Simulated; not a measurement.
# Rb4N2As4, r2SCAN with spin-orbit coupling: a self-consistent calculation at fixed positions

Program: an electronic-structure code (development build), plane waves with its own PAW datasets. The cell is a known structure type with other elements put in, at an estimated volume. It was generated, and needn't be a real material.

## Input

Lengths are in Å, energies in eV and positions fractional. Keys for the starting density, mixing and convergence are left out.

```yaml
crystal:
  lattice:
    - [0.0, 0.0, 6.588199]
    - [6.630905, -3.537052, 3.294099]
    - [6.630905, 3.537052, -3.294099]
  atoms:
    - { symbol: Rb, position: [0.3417, 0.0125, 0.6959] }
    - { symbol: Rb, position: [0.6583, 0.9875, 0.3041] }
    - { symbol: Rb, position: [0.1583, 0.6959, 0.0125] }
    - { symbol: Rb, position: [0.8417, 0.3041, 0.9875] }
    - { symbol: "N", position: [0.25, 0.5, 0.5] }
    - { symbol: "N", position: [0.75, 0.5, 0.5] }
    - { symbol: As, position: [0.3189, 0.7838, 0.4216] }
    - { symbol: As, position: [0.6811, 0.2162, 0.5784] }
    - { symbol: As, position: [0.1811, 0.4216, 0.7838] }
    - { symbol: As, position: [0.8189, 0.5784, 0.2162] }
kpoints:
  mp_grid: { grid: [4, 3, 3], shift: [0.5, 0.0, 0.0] }
magnetization:
  noncollinear: true
  spin_orbit: true
scf:
  occupations: { method: fermi_dirac }
hamiltonian:
  pseudopotentials: { kind: paw_fr }
  xc: r2scan
basis:
  ecutwfc: 500
```

## Result

- Free energy: -33306.4118 eV per cell, -3330.6412 eV per atom (its zero depends on the PAW datasets)
- Energy extrapolated to zero smearing: -33306.2796 eV per cell
- Valence electrons: 106
- k-points at the start of the run: 12
- Spin: spinor wavefunctions, with every site's spin moment under 0.01 μB

Electrons near each atom are the smooth valence density's integral over a sphere (radii in Å: Rb 1.40, N 1.02, As 1.40). The spheres may overlap, only waves up to 11 Å⁻¹ are summed, and the values aren't ionic charges.

| Atom | Electrons |
|---|---|
| Rb 1 | 7.47 |
| Rb 2 | 7.47 |
| Rb 3 | 7.47 |
| Rb 4 | 7.47 |
| N 5 | 4.28 |
| N 6 | 4.28 |
| As 7 | 13.73 |
| As 8 | 13.73 |
| As 9 | 13.73 |
| As 10 | 13.73 |

Long-wave Fourier components of the smooth valence density, as its integral over the cell times exp(-iG·r), in electrons:

| h k l | d, Å | Re | Im |
|---|---|---|---|
| 0 1 1 | 6.631 | 16.9 | 0.00 |
| 0 0 1 | 6.242 | -17.8 | 0.00 |
| 0 1 0 | 6.242 | -17.8 | 0.00 |
| 1 0 -2 | 3.899 | -22.9 | 0.00 |
| 1 1 1 | 3.899 | -22.9 | 0.00 |
| 1 2 0 | 3.899 | 22.9 | 0.00 |
| 1 -1 -1 | 3.899 | 22.9 | 0.00 |
| 0 1 2 | 3.749 | -10.9 | 0.00 |
| 0 2 1 | 3.749 | -10.9 | 0.00 |
| 0 1 -1 | 3.537 | -29.4 | 0.00 |
| 0 2 2 | 3.316 | -45.3 | 0.00 |
| 2 1 -1 | 3.294 | 54.4 | 0.00 |
| 0 0 2 | 3.121 | 0.81 | 0.00 |
| 0 2 0 | 3.121 | 0.81 | 0.00 |

A later search on this cell and these settings reached a state 6.1 meV per atom lower, so the state above isn't the ground state.
